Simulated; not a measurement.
# Hg2TaAl2, PBE: a self-consistent calculation at fixed positions

Program: an electronic-structure code (development build), plane waves with its own PAW datasets. The cell is a known structure type with other elements put in, then strained and with its atoms displaced. It was generated, and needn't be a real material.

## Input

Lengths are in Å, energies in eV and positions fractional. Keys for the starting density, mixing and convergence are left out.

```yaml
crystal:
  lattice:
    - [0.001668, 4.190138, 0.02194]
    - [4.188497, 0.001668, 0.007434]
    - [2.085411, 2.067362, -5.45027]
  atoms:
    - { symbol: Hg, position: [0.414548, 0.378072, 0.245539] }
    - { symbol: Hg, position: [0.643317, 0.653029, 0.726939] }
    - { symbol: Ta, position: [0.936871, 0.950283, 0.025595] }
    - { symbol: Al, position: [0.765382, 0.221838, 0.525414] }
    - { symbol: Al, position: [0.257516, 0.715049, 0.536294] }
kpoints:
  mp_grid: { grid: [5, 5, 4], shift: [0.5, 0.0, 0.5] }
magnetization:
  spin_polarized: false
scf:
  occupations: { method: fermi_dirac }
  lower_state_search: "off"
hamiltonian:
  pseudopotentials: { kind: paw }
  xc: pbe
basis:
  ecutwfc: 420
```

## Result

- Free energy: -38629.4758 eV per cell, -7725.8952 eV per atom (its zero depends on the PAW datasets)
- Energy extrapolated to zero smearing: -38629.4188 eV per cell
- Valence electrons: 59
- k-points at the start of the run: 50
- Spin: not polarised

Electrons near each atom are the smooth valence density's integral over a sphere (radii in Å: Hg 1.40, Ta 1.40, Al 1.40). The spheres may overlap, only waves up to 11 Å⁻¹ are summed, and the values aren't ionic charges.

| Atom | Electrons |
|---|---|
| Hg 1 | 18.91 |
| Hg 2 | 19.17 |
| Ta 3 | 10.76 |
| Al 4 | 2.56 |
| Al 5 | 2.57 |

Long-wave Fourier components of the smooth valence density, as its integral over the cell times exp(-iG·r), in electrons:

| h k l | d, Å | Re | Im |
|---|---|---|---|
| 0 0 1 | 5.465 | 4.55 | -1.12 |
| 1 0 0 | 3.926 | -14.3 | 7.34 |
| 0 1 0 | 3.916 | -11.4 | 4.47 |
| 0 1 1 | 3.906 | -13.3 | 1.55 |
| 1 0 1 | 3.899 | -10.0 | 3.75 |
| 1 1 1 | 2.963 | 28.6 | -1.26 |
| 1 -1 0 | 2.961 | 29.7 | -1.19 |
| 1 0 -1 | 2.764 | 20.5 | -1.25 |
| 0 1 -1 | 2.754 | 23.2 | -0.78 |
| 0 1 2 | 2.744 | 22.6 | 1.25 |
| 1 0 2 | 2.735 | 24.6 | 0.35 |
| 0 0 2 | 2.732 | -16.5 | -6.01 |
| 1 1 0 | 2.616 | 4.14 | 3.67 |
| 1 -1 -1 | 2.609 | 7.41 | 0.96 |

This state isn't known to be the ground state.
